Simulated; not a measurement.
# S2CrRu, PBE: a self-consistent calculation at fixed positions

Program: an electronic-structure code (development build), plane waves with its own PAW datasets. The cell is a known structure type with other elements put in, at an estimated volume. It was generated, and needn't be a real material.

## Input

Lengths are in Å, energies in eV and positions fractional. Keys for the starting density, mixing and convergence are left out.

```yaml
crystal:
  lattice:
    - [1.770977, 3.067422, 0.0]
    - [-1.770977, 3.067422, 0.0]
    - [-1.770977, 1.022471, 6.379981]
  atoms:
    - { symbol: S, position: [0.26, 0.48, 0.78] }
    - { symbol: Cr, position: [0.86, 0.28, 0.58] }
    - { symbol: S, position: [0.13, 0.74, 0.39] }
    - { symbol: Ru, position: [0.0, 0.0, 0.0] }
kpoints:
  mp_grid: { grid: [6, 6, 3], shift: [0.0, 0.0, 0.5] }
magnetization:
  spin_polarized: false
scf:
  occupations: { method: fermi_dirac }
  lower_state_search: "off"
hamiltonian:
  pseudopotentials: { kind: paw }
  xc: pbe
basis:
  ecutwfc: 420
```

## Result

- Free energy: -11060.3436 eV per cell, -2765.0859 eV per atom (its zero depends on the PAW datasets)
- Energy extrapolated to zero smearing: -11060.2923 eV per cell
- Valence electrons: 42
- k-points at the start of the run: 34
- Spin: not polarised

Electrons near each atom are the smooth valence density's integral over a sphere (radii in Å: S 1.32, Cr 1.40, Ru 1.40). The spheres may overlap, only waves up to 11 Å⁻¹ are summed, and the values aren't ionic charges.

| Atom | Electrons |
|---|---|
| S 1 | 5.61 |
| Cr 2 | 13.64 |
| S 3 | 5.47 |
| Ru 4 | 14.94 |

Long-wave Fourier components of the smooth valence density, as its integral over the cell times exp(-iG·r), in electrons:

| h k l | d, Å | Re | Im |
|---|---|---|---|
| 0 0 1 | 6.380 | 0.20 | 7.73 |
| 0 0 2 | 3.190 | 13.3 | -4.31 |
| 0 1 1 | 3.029 | 17.4 | 2.78 |
| 1 1 0 | 3.029 | 17.4 | -2.79 |
| 1 0 0 | 3.029 | 17.4 | 2.79 |
| 1 1 1 | 2.921 | 5.10 | 6.92 |
| 0 1 0 | 2.921 | 5.10 | -6.92 |
| 1 0 -1 | 2.921 | 5.10 | -6.92 |
| 0 1 2 | 2.582 | 0.38 | -3.24 |
| 1 0 1 | 2.582 | 0.38 | -3.24 |
| 1 1 -1 | 2.582 | 0.38 | 3.24 |
| 0 1 -1 | 2.394 | 3.76 | 7.64 |
| 1 0 -2 | 2.394 | 3.76 | 7.64 |
| 1 1 2 | 2.394 | 3.76 | -7.64 |

This state isn't known to be the ground state.
